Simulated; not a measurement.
# Tm2Ni2Sb2, r2SCAN +U: a self-consistent calculation at fixed positions

Program: an electronic-structure code (development build), plane waves with its own PAW datasets. The cell is strained, with displaced atoms. It was generated, and needn't be a real material.

## Input

Lengths are in Å, energies in eV and positions fractional. Keys for the starting density, mixing and convergence are left out.

```yaml
crystal:
  lattice:
    - [-3.03918, 6.301628, 3.131531]
    - [3.157816, 0.043513, 3.163141]
    - [3.179797, 3.210356, 0.021532]
  atoms:
    - { symbol: Tm, position: [0.240012, 0.748506, 0.50333] }
    - { symbol: Tm, position: [0.752639, 0.248791, 0.499296] }
    - { symbol: Ni, position: [0.131034, 0.375275, 0.241744] }
    - { symbol: Ni, position: [0.630157, 0.887241, 0.249118] }
    - { symbol: Sb, position: [0.004279, 0.99773, 0.98951] }
    - { symbol: Sb, position: [0.494303, 0.489993, 0.009093] }
kpoints:
  mp_grid: { grid: [3, 5, 5], shift: [0.0, 0.0, 0.0] }
magnetization:
  spin_polarized: false
scf:
  occupations: { method: fermi_dirac }
hamiltonian:
  pseudopotentials: { kind: paw }
  xc: r2scan
  hubbard:
    projectors: all-electron-ortho-atomic
    sites:
      - { species: Ni, l: d, u_eff: 1.35 }
      - { species: Tm, l: f, u_eff: 5.81 }
basis:
  ecutwfc: 500
```

## Result

- Free energy: -50533.1953 eV per cell, -8422.1992 eV per atom (its zero depends on the PAW datasets)
- Energy extrapolated to zero smearing: -50533.0857 eV per cell
- Valence electrons: 112
- k-points at the start of the run: 38
- Spin: not polarised

Electrons near each atom are the smooth valence density's integral over a sphere (radii in Å: Tm 1.40, Ni 1.38, Sb 1.40). The spheres may overlap, only waves up to 11 Å⁻¹ are summed, and the values aren't ionic charges.

| Atom | Electrons |
|---|---|
| Tm 1 | 20.91 |
| Tm 2 | 20.88 |
| Ni 3 | 17.89 |
| Ni 4 | 17.78 |
| Sb 5 | 13.35 |
| Sb 6 | 13.32 |

Eigenvalues of the Hubbard occupation matrices (for one spin):

- Tm 1 4f: 0.17 1.00 1.00 1.00 1.00 1.00 1.00
- Tm 2 4f: 0.17 1.00 1.00 1.00 1.00 1.00 1.00
- Ni 3 3d: 0.89 0.90 0.90 0.91 0.91
- Ni 4 3d: 0.89 0.90 0.90 0.90 0.91

Long-wave Fourier components of the smooth valence density, as its integral over the cell times exp(-iG·r), in electrons:

| h k l | d, Å | Re | Im |
|---|---|---|---|
| 1 0 0 | 7.190 | 1.60 | -0.87 |
| 1 0 1 | 3.837 | -0.52 | 0.19 |
| 0 1 1 | 3.829 | -1.77 | -0.50 |
| 0 1 0 | 3.796 | 0.77 | -1.36 |
| 1 1 1 | 3.686 | -12.7 | 30.0 |
| 0 0 1 | 3.653 | -13.2 | -29.4 |
| 1 -1 0 | 3.619 | -14.2 | 28.5 |
| 2 0 0 | 3.595 | -16.1 | -31.0 |
| 2 0 1 | 3.169 | 22.8 | 2.64 |
| 1 1 0 | 3.144 | 22.7 | 3.88 |
| 1 -1 -1 | 3.138 | 22.6 | 0.71 |
| 2 1 1 | 2.915 | -3.02 | 0.63 |
| 1 0 -1 | 2.879 | -1.13 | -2.14 |
| 2 -1 0 | 2.863 | -1.61 | -1.58 |

This state isn't known to be the ground state.
